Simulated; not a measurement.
# PbTiO3, HSE06: a self-consistent calculation at fixed positions

Program: an electronic-structure code (development build), plane waves with its own PAW datasets. The cell is strained, with displaced atoms. It was generated, and needn't be a real material.

## Input

Lengths are in Å, energies in eV and positions fractional. Keys for the starting density, mixing and convergence are left out.

```yaml
crystal:
  lattice:
    - [3.906362, -0.041664, -0.013303]
    - [-0.043862, 4.199632, 0.013933]
    - [-0.012887, 0.012821, 3.779492]
  atoms:
    - { symbol: Pb, position: [0.988697, 0.955255, 0.98176] }
    - { symbol: Ti, position: [0.464655, 0.506599, 0.453023], spin: 1.0 }
    - { symbol: O, position: [0.519433, 0.505404, 0.977044] }
    - { symbol: O, position: [0.504036, 0.967954, 0.511494] }
    - { symbol: O, position: [0.961366, 0.469077, 0.5395] }
kpoints:
  mp_grid: { grid: [3, 3, 3], shift: [0, 0, 0] }
magnetization:
  spin_polarized: true
scf:
  occupations: { method: cold, width: 0.2589 }
hamiltonian:
  pseudopotentials: { kind: paw }
  xc: hse06
basis:
  ecutwfc: 420
```

## Result

The hybrid ran on the mesh above. Its free energy and density were then corrected to a 5×4×5 mesh, by adding the change that a PBE run showed between the two meshes.

- Free energy: -16114.1076 eV per cell, -3222.8215 eV per atom (its zero depends on the PAW datasets)
- Valence electrons: 44
- k-points at the start of the run: 14
- Spin: collinear, with every site's spin moment under 0.01 μB

Electrons near each atom are the smooth valence density's integral over a sphere (radii in Å: Pb 1.40, Ti 1.40, O 0.95). The spheres may overlap, only waves up to 11 Å⁻¹ are summed, and the values aren't ionic charges.

| Atom | Electrons |
|---|---|
| Pb 1 | 11.77 |
| Ti 2 | 11.86 |
| O 3 | 5.79 |
| O 4 | 5.68 |
| O 5 | 5.73 |

Long-wave Fourier components of the smooth valence density, as the integral over the cell of the density times exp(-iG·r), in electrons:

| h k l | d, Å | Re | Im |
|---|---|---|---|
| 0 1 0 | 4.199 | -4.71 | 3.29 |
| 1 0 0 | 3.906 | -4.23 | 0.79 |
| 0 0 1 | 3.779 | -3.89 | 0.94 |
| 1 -1 0 | 2.890 | 9.31 | 0.72 |
| 1 1 0 | 2.830 | 9.32 | 0.29 |
| 0 1 1 | 2.818 | 8.68 | 3.08 |
| 0 1 -1 | 2.800 | 8.65 | 0.34 |
| 1 0 -1 | 2.725 | 9.61 | -1.48 |
| 1 0 1 | 2.707 | 7.98 | 3.95 |
| 1 -1 -1 | 2.307 | 10.2 | -1.88 |
| 1 -1 1 | 2.285 | 11.2 | -5.07 |
| 1 1 -1 | 2.266 | 9.33 | 3.99 |
| 1 1 1 | 2.265 | 10.5 | 0.84 |
| 0 2 0 | 2.099 | 18.3 | 4.37 |

This state isn't known to be the ground state. A hybrid can settle in a wrong state on a partly filled d or f shell, so these values are doubtful.
